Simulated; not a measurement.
# Ba6Zn3N6, a composed functional: a self-consistent calculation at fixed positions

Program: an electronic-structure code (development build), plane waves with its own PAW datasets. The cell is a slab in vacuum. It was generated, and needn't be a real material.

## Input

Lengths are in Å, energies in eV and positions fractional. Keys for the starting density, mixing and convergence are left out.

```yaml
crystal:
  lattice:
    - [4.146754, 0.0, 0.0]
    - [-1.951865, 9.056002, 0.0]
    - [0.0, 0.0, 19.223485]
  atoms:
    - { symbol: Ba, position: [0.789403, 0.576115, 0.114394] }
    - { symbol: Ba, position: [0.002588, 0.920666, 0.275016] }
    - { symbol: Ba, position: [0.193046, 0.264275, 0.438516] }
    - { symbol: Ba, position: [0.481436, 0.932139, 0.10925] }
    - { symbol: Ba, position: [0.678373, 0.276841, 0.269097] }
    - { symbol: Ba, position: [0.890333, 0.613029, 0.424885] }
    - { symbol: Zn, position: [0.136682, 0.286898, 0.119176] }
    - { symbol: Zn, position: [0.318489, 0.605758, 0.269508] }
    - { symbol: Zn, position: [0.542824, 0.941693, 0.437223] }
    - { symbol: "N", position: [0.890625, 0.778839, 0.033217] }
    - { symbol: "N", position: [0.098145, 0.105013, 0.182532] }
    - { symbol: "N", position: [0.285944, 0.440687, 0.34358] }
    - { symbol: "N", position: [0.24542, 0.404546, 0.051265] }
    - { symbol: "N", position: [0.382637, 0.729268, 0.20914] }
    - { symbol: "N", position: [0.55272, 0.058129, 0.378605] }
kpoints:
  mp_grid: { grid: [5, 2, 1], shift: [0.0, 0.0, 0.0] }
magnetization:
  spin_polarized: false
scf:
  occupations: { method: fermi_dirac }
  lower_state_search: "off"
hamiltonian:
  pseudopotentials: { kind: paw }
  xc: { exchange: { pbe: 0.21, b88: 0.79 }, correlation: pbe }
basis:
  ecutwfc: 420
```

## Result

- Free energy: -48093.2868 eV per cell, -3206.2191 eV per atom (its zero depends on the PAW datasets)
- Energy extrapolated to zero smearing: -48093.0313 eV per cell
- Valence electrons: 126
- k-points at the start of the run: 6
- Spin: not polarised

Electrons near each atom are the smooth valence density's integral over a sphere (radii in Å: Ba 1.40, Zn 1.40, N 1.02). The spheres may overlap, only waves up to 11 Å⁻¹ are summed, and the values aren't ionic charges.

| Atom | Electrons |
|---|---|
| Ba 1 | 7.45 |
| Ba 2 | 7.45 |
| Ba 3 | 7.44 |
| Ba 4 | 7.40 |
| Ba 5 | 7.39 |
| Ba 6 | 7.35 |
| Zn 7 | 11.96 |
| Zn 8 | 12.24 |
| Zn 9 | 12.26 |
| N 10 | 4.41 |
| N 11 | 4.63 |
| N 12 | 4.66 |
| N 13 | 4.64 |
| N 14 | 4.90 |
| N 15 | 4.95 |

Long-wave Fourier components of the smooth valence density, as its integral over the cell times exp(-iG·r), in electrons:

| h k l | d, Å | Re | Im |
|---|---|---|---|
| 0 0 1 | 19.224 | -2.42 | -83.6 |
| 0 0 2 | 9.612 | -5.57 | -1.14 |
| 0 1 0 | 9.056 | -1.77 | 0.73 |
| 0 1 1 | 8.193 | -7.30 | 3.11 |
| 0 1 -1 | 8.193 | -7.61 | -2.22 |
| 0 1 2 | 6.591 | 1.71 | 2.51 |
| 0 1 -2 | 6.591 | 7.03 | -5.46 |
| 0 0 3 | 6.408 | -6.25 | -28.3 |
| 0 1 3 | 5.231 | -15.1 | -0.45 |
| 0 1 -3 | 5.231 | -0.10 | 8.78 |
| 0 0 4 | 4.806 | -6.01 | 3.81 |
| 0 2 0 | 4.528 | 1.73 | 3.80 |
| 0 2 1 | 4.407 | -13.5 | 3.61 |
| 0 2 -1 | 4.407 | -8.06 | 6.02 |

This state isn't known to be the ground state.
